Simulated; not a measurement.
# WOCl4, r2SCAN: a self-consistent calculation at fixed positions

Program: an electronic-structure code (development build), plane waves with its own PAW datasets. The cell is strained, with displaced atoms. It was generated, and needn't be a real material.

## Input

Lengths are in Å, energies in eV and positions fractional. Keys for the starting density, mixing and convergence are left out.

```yaml
crystal:
  lattice:
    - [-0.011593, 0.000341, 4.096139]
    - [4.257372, -4.307412, 2.035404]
    - [4.262154, 4.300602, -2.060011]
  atoms:
    - { symbol: W, position: [0.989524, 0.022132, 0.994374] }
    - { symbol: O, position: [0.489068, 0.975506, 0.975881] }
    - { symbol: Cl, position: [0.288903, 0.820673, 0.321563] }
    - { symbol: Cl, position: [0.134268, 0.714912, 0.784993] }
    - { symbol: Cl, position: [0.850999, 0.159619, 0.698939] }
    - { symbol: Cl, position: [0.031384, 0.286556, 0.195413] }
kpoints:
  mp_grid: { grid: [5, 3, 3], shift: [0.0, 0.0, 0.0] }
magnetization:
  spin_polarized: false
scf:
  occupations: { method: fermi_dirac }
  lower_state_search: "off"
hamiltonian:
  pseudopotentials: { kind: paw }
  xc: r2scan
basis:
  ecutwfc: 500
```

## Result

- Free energy: -15301.8464 eV per cell, -2550.3077 eV per atom (its zero depends on the PAW datasets)
- Energy extrapolated to zero smearing: -15301.8462 eV per cell
- Valence electrons: 48
- k-points at the start of the run: 23
- Spin: not polarised

Electrons near each atom are the smooth valence density's integral over a sphere (radii in Å: W 1.40, O 0.95, Cl 1.28). The spheres may overlap, only waves up to 11 Å⁻¹ are summed, and the values aren't ionic charges.

| Atom | Electrons |
|---|---|
| W 1 | 13.17 |
| O 2 | 5.65 |
| Cl 3 | 6.25 |
| Cl 4 | 6.31 |
| Cl 5 | 6.54 |
| Cl 6 | 6.50 |

Long-wave Fourier components of the smooth valence density, as the integral over the cell of the density times exp(-iG·r), in electrons:

| h k l | d, Å | Re | Im |
|---|---|---|---|
| 0 1 0 | 6.060 | 19.9 | -0.06 |
| 0 0 1 | 6.051 | 15.9 | 1.77 |
| 0 1 -1 | 4.304 | 13.6 | -3.44 |
| 0 1 1 | 4.260 | 10.9 | -0.17 |
| 1 0 -1 | 3.700 | 10.3 | -1.89 |
| 1 0 0 | 3.699 | 12.5 | -4.73 |
| 1 1 -1 | 3.699 | 10.3 | -5.83 |
| 1 1 0 | 3.683 | 12.3 | -5.24 |
| 0 2 0 | 3.030 | 1.11 | -1.16 |
| 0 0 2 | 3.025 | 0.40 | 1.87 |
| 1 -1 0 | 2.807 | -4.72 | 5.58 |
| 1 1 -2 | 2.805 | -1.00 | -1.05 |
| 1 -1 -1 | 2.801 | 2.27 | 3.18 |
| 1 2 -1 | 2.799 | -5.26 | 0.09 |

This state isn't known to be the ground state.
